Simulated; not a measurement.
# Ir4Si4, r2SCAN: a self-consistent calculation at fixed positions

Program: an electronic-structure code (development build), plane waves with its own PAW datasets. The cell matches entry 4132332 of the Crystallography Open Database, at 0.975 times its volume per atom.

## Input

Lengths are in Å, energies in eV and positions fractional. Keys for the starting density, mixing and convergence are left out.

```yaml
crystal:
  lattice:
    - [5.510084, 0.0, 0.0]
    - [0.0, 3.193633, 0.0]
    - [0.0, 0.0, 6.22466]
  atoms:
    - { symbol: Ir, position: [0.50059, 0.7513, 0.20348] }
    - { symbol: Ir, position: [0.00059, 0.7487, 0.29652] }
    - { symbol: Ir, position: [0.49941, 0.2487, 0.79652] }
    - { symbol: Ir, position: [0.99941, 0.2513, 0.70348] }
    - { symbol: Si, position: [0.3172, 0.245, 0.4377] }
    - { symbol: Si, position: [0.8172, 0.255, 0.0623] }
    - { symbol: Si, position: [0.6828, 0.755, 0.5623] }
    - { symbol: Si, position: [0.1828, 0.745, 0.9377] }
kpoints:
  mp_grid: { grid: [3, 6, 3], shift: [0.5, 0.0, 0.0] }
magnetization:
  spin_polarized: false
scf:
  occupations: { method: fermi_dirac }
  lower_state_search: "off"
hamiltonian:
  pseudopotentials: { kind: paw }
  xc: r2scan
basis:
  ecutwfc: 500
```

## Result

- Free energy: -50356.9660 eV per cell, -6294.6207 eV per atom (its zero depends on the PAW datasets)
- Energy extrapolated to zero smearing: -50356.9117 eV per cell
- Valence electrons: 84
- k-points at the start of the run: 20
- Spin: not polarised

Electrons near each atom are the smooth valence density's integral over a sphere (radii in Å: Ir 1.40, Si 1.40). The spheres may overlap, only waves up to 11 Å⁻¹ are summed, and the values aren't ionic charges.

| Atom | Electrons |
|---|---|
| Ir 1 | 16.44 |
| Ir 2 | 16.44 |
| Ir 3 | 16.44 |
| Ir 4 | 16.44 |
| Si 5 | 4.14 |
| Si 6 | 4.14 |
| Si 7 | 4.14 |
| Si 8 | 4.14 |

Long-wave Fourier components of the smooth valence density, as the integral over the cell of the density times exp(-iG·r), in electrons:

| h k l | d, Å | Re | Im |
|---|---|---|---|
| 1 0 1 | 4.126 | -11.5 | 0.00 |
| 1 0 -1 | 4.126 | -11.5 | 0.00 |
| 0 0 2 | 3.112 | -31.3 | 0.00 |
| 0 1 1 | 2.841 | 34.8 | 0.00 |
| 0 1 -1 | 2.841 | -34.8 | 0.00 |
| 1 1 0 | 2.763 | -0.35 | 0.00 |
| 1 -1 0 | 2.763 | -0.35 | 0.00 |
| 2 0 0 | 2.755 | 34.5 | 0.00 |
| 1 0 2 | 2.710 | 1.89 | 0.00 |
| 1 0 -2 | 2.710 | -1.89 | 0.00 |
| 1 1 1 | 2.525 | 1.80 | 0.00 |
| 1 1 -1 | 2.525 | 1.87 | 0.00 |
| 1 -1 1 | 2.525 | -1.87 | 0.00 |
| 1 -1 -1 | 2.525 | -1.80 | 0.00 |

This state isn't known to be the ground state.
